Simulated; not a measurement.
# GeN2S4Ba, PBE: a self-consistent calculation at fixed positions

Program: an electronic-structure code (development build), plane waves with its own PAW datasets. The cell is a known structure type with other elements put in, at an estimated volume. It was generated, and needn't be a real material.

## Input

Lengths are in Å, energies in eV and positions fractional. Keys for the starting density, mixing and convergence are left out.

```yaml
crystal:
  lattice:
    - [-3.295087, 3.295087, 3.86888]
    - [3.295087, -3.295087, 3.86888]
    - [3.295087, 3.295087, -3.86888]
  atoms:
    - { symbol: Ge, position: [0.5, 0.5, 0.0] }
    - { symbol: "N", position: [0.75, 0.25, 0.5] }
    - { symbol: "N", position: [0.25, 0.75, 0.5] }
    - { symbol: S, position: [0.5323, 0.5323, 0.3766] }
    - { symbol: S, position: [0.4677, 0.8443, 0.0] }
    - { symbol: S, position: [0.1557, 0.1557, 0.6234] }
    - { symbol: S, position: [0.8443, 0.4677, 0.0] }
    - { symbol: Ba, position: [0.0, 0.0, 0.0] }
kpoints:
  mp_grid: { grid: [4, 4, 4], shift: [0.0, 0.0, 0.0] }
magnetization:
  spin_polarized: false
scf:
  occupations: { method: fermi_dirac }
  lower_state_search: "off"
hamiltonian:
  pseudopotentials: { kind: paw }
  xc: pbe
basis:
  ecutwfc: 420
```

## Result

- Free energy: -14615.9516 eV per cell, -1826.9940 eV per atom (its zero depends on the PAW datasets)
- Energy extrapolated to zero smearing: -14615.8886 eV per cell
- Valence electrons: 58
- k-points at the start of the run: 13
- Spin: not polarised

Electrons near each atom are the smooth valence density's integral over a sphere (radii in Å: Ge 1.40, N 1.02, S 1.32, Ba 1.40). The spheres may overlap, only waves up to 11 Å⁻¹ are summed, and the values aren't ionic charges.

| Atom | Electrons |
|---|---|
| Ge 1 | 13.86 |
| N 2 | 4.19 |
| N 3 | 4.19 |
| S 4 | 5.28 |
| S 5 | 5.28 |
| S 6 | 5.28 |
| S 7 | 5.28 |
| Ba 8 | 7.36 |

Long-wave Fourier components of the smooth valence density, as its integral over the cell times exp(-iG·r), in electrons:

| h k l | d, Å | Re | Im |
|---|---|---|---|
| 0 1 0 | 5.017 | -9.14 | 0.00 |
| 0 1 -1 | 5.017 | -9.14 | 0.00 |
| 1 0 0 | 5.017 | -9.14 | 0.00 |
| 1 0 -1 | 5.017 | -9.14 | 0.00 |
| 0 0 1 | 4.660 | 11.5 | 0.00 |
| 1 -1 0 | 4.660 | 11.5 | 0.00 |
| 1 1 -1 | 3.869 | 2.71 | 0.00 |
| 1 -1 1 | 3.295 | 12.6 | 0.00 |
| 1 -1 -1 | 3.295 | 12.6 | 0.00 |
| 1 1 0 | 2.977 | 18.6 | -8.12 |
| 0 2 -1 | 2.977 | 18.6 | 8.12 |
| 1 1 -2 | 2.977 | 18.6 | -8.12 |
| 2 0 -1 | 2.977 | 18.6 | 8.12 |
| 0 1 1 | 2.754 | -4.97 | 4.86 |

This state isn't known to be the ground state.
